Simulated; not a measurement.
# Pd4Se8, PBE: a self-consistent calculation at fixed positions

Program: an electronic-structure code (development build), plane waves with its own PAW datasets. The cell is a slab in vacuum. It was generated, and needn't be a real material.

## Input

Lengths are in Å, energies in eV and positions fractional. Keys for the starting density, mixing and convergence are left out.

```yaml
crystal:
  lattice:
    - [5.764699, 0.0, 0.0]
    - [0.038188, -9.558124, 0.0]
    - [0.0, 0.0, 12.490291]
  atoms:
    - { symbol: Pd, position: [0.991554, 0.110756, 0.13646] }
    - { symbol: Pd, position: [0.511814, 0.822744, 0.326193] }
    - { symbol: Pd, position: [0.540254, 0.309047, 0.314339] }
    - { symbol: Pd, position: [0.008049, 0.648926, 0.128148] }
    - { symbol: Se, position: [0.091637, 0.446858, 0.035038] }
    - { symbol: Se, position: [0.369612, 0.99458, 0.128022] }
    - { symbol: Se, position: [0.60386, 0.66233, 0.062892] }
    - { symbol: Se, position: [0.905262, 0.43613, 0.350291] }
    - { symbol: Se, position: [0.908589, 0.841175, 0.251607] }
    - { symbol: Se, position: [0.638666, 0.251577, 0.135631] }
    - { symbol: Se, position: [0.466986, 0.614703, 0.226748] }
    - { symbol: Se, position: [0.163663, 0.2208, 0.305618] }
kpoints:
  mp_grid: { grid: [3, 2, 1], shift: [0.5, 0.5, 0.0] }
magnetization:
  spin_polarized: false
scf:
  occupations: { method: fermi_dirac }
  lower_state_search: "off"
hamiltonian:
  pseudopotentials: { kind: paw }
  xc: pbe
basis:
  ecutwfc: 420
```

## Result

- Free energy: -71640.6694 eV per cell, -5970.0558 eV per atom (its zero depends on the PAW datasets)
- Energy extrapolated to zero smearing: -71640.4963 eV per cell
- Valence electrons: 200
- k-points at the start of the run: 3
- Spin: not polarised

Electrons near each atom are the smooth valence density's integral over a sphere (radii in Å: Pd 1.40, Se 1.40). The spheres may overlap, only waves up to 11 Å⁻¹ are summed, and the values aren't ionic charges.

| Atom | Electrons |
|---|---|
| Pd 1 | 17.18 |
| Pd 2 | 17.14 |
| Pd 3 | 17.34 |
| Pd 4 | 17.30 |
| Se 5 | 14.82 |
| Se 6 | 14.75 |
| Se 7 | 14.96 |
| Se 8 | 14.81 |
| Se 9 | 14.87 |
| Se 10 | 14.88 |
| Se 11 | 15.05 |
| Se 12 | 14.93 |

Long-wave Fourier components of the smooth valence density, as the integral over the cell of the density times exp(-iG·r), in electrons:

| h k l | d, Å | Re | Im |
|---|---|---|---|
| 0 0 1 | 12.490 | 46.9 | -148 |
| 0 1 0 | 9.558 | -17.5 | -2.68 |
| 0 1 1 | 7.591 | -7.39 | 12.2 |
| 0 1 -1 | 7.591 | -2.12 | 5.35 |
| 0 0 2 | 6.245 | -46.3 | -33.2 |
| 1 0 0 | 5.765 | -0.26 | 7.13 |
| 1 0 1 | 5.234 | 17.8 | 2.61 |
| 1 0 -1 | 5.234 | 4.17 | -8.34 |
| 0 1 2 | 5.228 | -3.34 | -10.9 |
| 0 1 -2 | 5.228 | -25.7 | 11.9 |
| 1 1 0 | 4.945 | -14.0 | -22.5 |
| 1 -1 0 | 4.928 | 1.87 | 2.12 |
| 0 2 0 | 4.779 | -24.3 | -5.59 |
| 1 1 1 | 4.598 | -15.6 | 3.39 |

This state isn't known to be the ground state.
